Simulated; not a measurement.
# LiIrF5, LDA with spin-orbit coupling: a self-consistent calculation at fixed positions

Program: an electronic-structure code (development build), plane waves with its own PAW datasets. The cell is a crystal's, with a point defect. It was generated, and needn't be a real material.

## Input

Lengths are in Å, energies in eV and positions fractional. Keys for the starting density, mixing and convergence are left out.

```yaml
crystal:
  lattice:
    - [2.442284, 4.341598, -0.100365]
    - [-2.555069, 4.406714, -0.074205]
    - [-2.540949, 1.400163, 4.602608]
  atoms:
    - { symbol: Li, position: [0.407891, 0.066324, 0.495092] }
    - { symbol: Ir, position: [0.006204, 0.960184, 0.999181] }
    - { symbol: F, position: [0.253198, 0.105423, 0.767019] }
    - { symbol: F, position: [0.643173, 0.467084, 0.780985] }
    - { symbol: F, position: [0.873793, 0.862595, 0.760569] }
    - { symbol: F, position: [0.746966, 0.904827, 0.263673] }
    - { symbol: F, position: [0.12386, 0.170856, 0.222195] }
kpoints:
  mp_grid: { grid: [5, 5, 4], shift: [0.5, 0.0, 0.0] }
magnetization:
  noncollinear: true
  spin_orbit: true
scf:
  occupations: { method: fermi_dirac }
hamiltonian:
  pseudopotentials: { kind: paw_fr }
  xc: lda
basis:
  ecutwfc: 420
```

## Result

- Free energy: -15860.9972 eV per cell, -2265.8567 eV per atom (its zero depends on the PAW datasets)
- Energy extrapolated to zero smearing: -15860.9257 eV per cell
- Valence electrons: 55
- k-points at the start of the run: 51
- Spin: spinor wavefunctions, with every site's spin moment under 0.01 μB

Electrons near each atom are the smooth valence density's integral over a sphere (radii in Å: Li 1.40, Ir 1.40, F 0.96). The spheres may overlap, only waves up to 11 Å⁻¹ are summed, and the values aren't ionic charges.

| Atom | Electrons |
|---|---|
| Li 1 | 4.21 |
| Ir 2 | 16.19 |
| F 3 | 6.69 |
| F 4 | 6.62 |
| F 5 | 6.73 |
| F 6 | 6.63 |
| F 7 | 6.65 |

Long-wave Fourier components of the smooth valence density, as its integral over the cell times exp(-iG·r), in electrons:

| h k l | d, Å | Re | Im |
|---|---|---|---|
| 0 0 1 | 4.616 | 13.6 | 6.24 |
| 1 1 0 | 4.216 | 4.86 | -1.44 |
| 0 1 1 | 4.170 | 8.03 | -2.92 |
| 1 0 0 | 4.064 | 15.0 | 3.23 |
| 0 1 0 | 3.723 | 23.5 | -0.30 |
| 1 0 -1 | 3.695 | 14.3 | 3.60 |
| 1 1 1 | 3.631 | 14.8 | 5.88 |
| 1 1 -1 | 2.768 | 9.55 | -4.49 |
| 0 1 2 | 2.704 | -0.56 | 2.56 |
| 1 0 1 | 2.656 | 9.29 | -2.97 |
| 1 2 1 | 2.546 | 3.74 | -0.13 |
| 1 -1 -1 | 2.498 | -3.51 | -4.92 |
| 2 1 0 | 2.489 | -6.35 | 8.35 |
| 1 0 -2 | 2.358 | 5.22 | -2.94 |

This state isn't known to be the ground state.
